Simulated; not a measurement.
# F4Ni2, a composed functional: a self-consistent calculation at fixed positions

Program: an electronic-structure code (development build), plane waves with its own PAW datasets. The cell matches entry 2100984 of the Crystallography Open Database, at 1.025 times its volume per atom.

## Input

Lengths are in Å, energies in eV and positions fractional. Keys for the starting density, mixing and convergence are left out.

```yaml
crystal:
  lattice:
    - [4.68772828, 0.0, 0.0]
    - [0.0, 4.68772828, 0.0]
    - [0.0, 0.0, 3.10881969]
  atoms:
    - { symbol: F, position: [0.30369, 0.30369, 0.0], spin: 0.0 }
    - { symbol: F, position: [0.19631, 0.80369, 0.5], spin: 0.0 }
    - { symbol: F, position: [0.69631, 0.69631, 0.0], spin: 0.0 }
    - { symbol: F, position: [0.80369, 0.19631, 0.5], spin: 0.0 }
    - { symbol: Ni, position: [0.0, 0.0, 0.0], spin: 2.0 }
    - { symbol: Ni, position: [0.5, 0.5, 0.5], spin: -2.0 }
kpoints:
  mp_grid: { grid: [4, 4, 6], shift: [0, 0, 0] }
magnetization:
  spin_polarized: true
scf:
  occupations: { method: fermi_dirac }
hamiltonian:
  pseudopotentials: { kind: paw }
  xc:
    exchange: pbe
    correlation: pbe
    exx: { coeff: 0.479, omega: 0.315 }
basis:
  ecutwfc: 420
```

## Result

- Free energy: -14911.0109 eV per cell, -2485.1685 eV per atom (its zero depends on the PAW datasets)
- Energy extrapolated to zero smearing: -14911.0109 eV per cell
- Valence electrons: 64
- k-points at the start of the run: 28
- Spin: collinear
- Total spin moment of the cell: about 0.0 μB

Electrons near each atom are the smooth valence density's integral over a sphere (radii in Å: F 0.96, Ni 1.38). The spheres may overlap, only waves up to 11 Å⁻¹ are summed, and the values aren't ionic charges. The spin moments are the program's own, from other spheres that don't overlap.

| Atom | Electrons | Spin moment, μB |
|---|---|---|
| F 1 | 6.82 | -0.02 |
| F 2 | 6.82 | 0.02 |
| F 3 | 6.82 | -0.02 |
| F 4 | 6.82 | 0.02 |
| Ni 5 | 17.45 | 1.82 |
| Ni 6 | 17.45 | -1.82 |

Long-wave Fourier components of the smooth valence density, as its integral over the cell times exp(-iG·r), in electrons:

| h k l | d, Å | Re | Im |
|---|---|---|---|
| 1 1 0 | 3.315 | 30.4 | 0.00 |
| 1 -1 0 | 3.315 | 30.4 | 0.00 |
| 0 1 1 | 2.591 | 18.2 | 0.00 |
| 0 1 -1 | 2.591 | 18.2 | 0.00 |
| 1 0 1 | 2.591 | 18.2 | 0.00 |
| 1 0 -1 | 2.591 | 18.2 | 0.00 |
| 0 2 0 | 2.344 | 8.97 | 0.00 |
| 2 0 0 | 2.344 | 8.97 | 0.00 |
| 1 1 1 | 2.268 | -16.2 | 0.00 |
| 1 1 -1 | 2.268 | -16.2 | 0.00 |
| 1 -1 1 | 2.268 | 16.2 | 0.00 |
| 1 -1 -1 | 2.268 | 16.2 | 0.00 |
| 1 2 0 | 2.096 | 9.98 | 0.00 |
| 1 -2 0 | 2.096 | -9.98 | 0.00 |

This state isn't known to be the ground state.
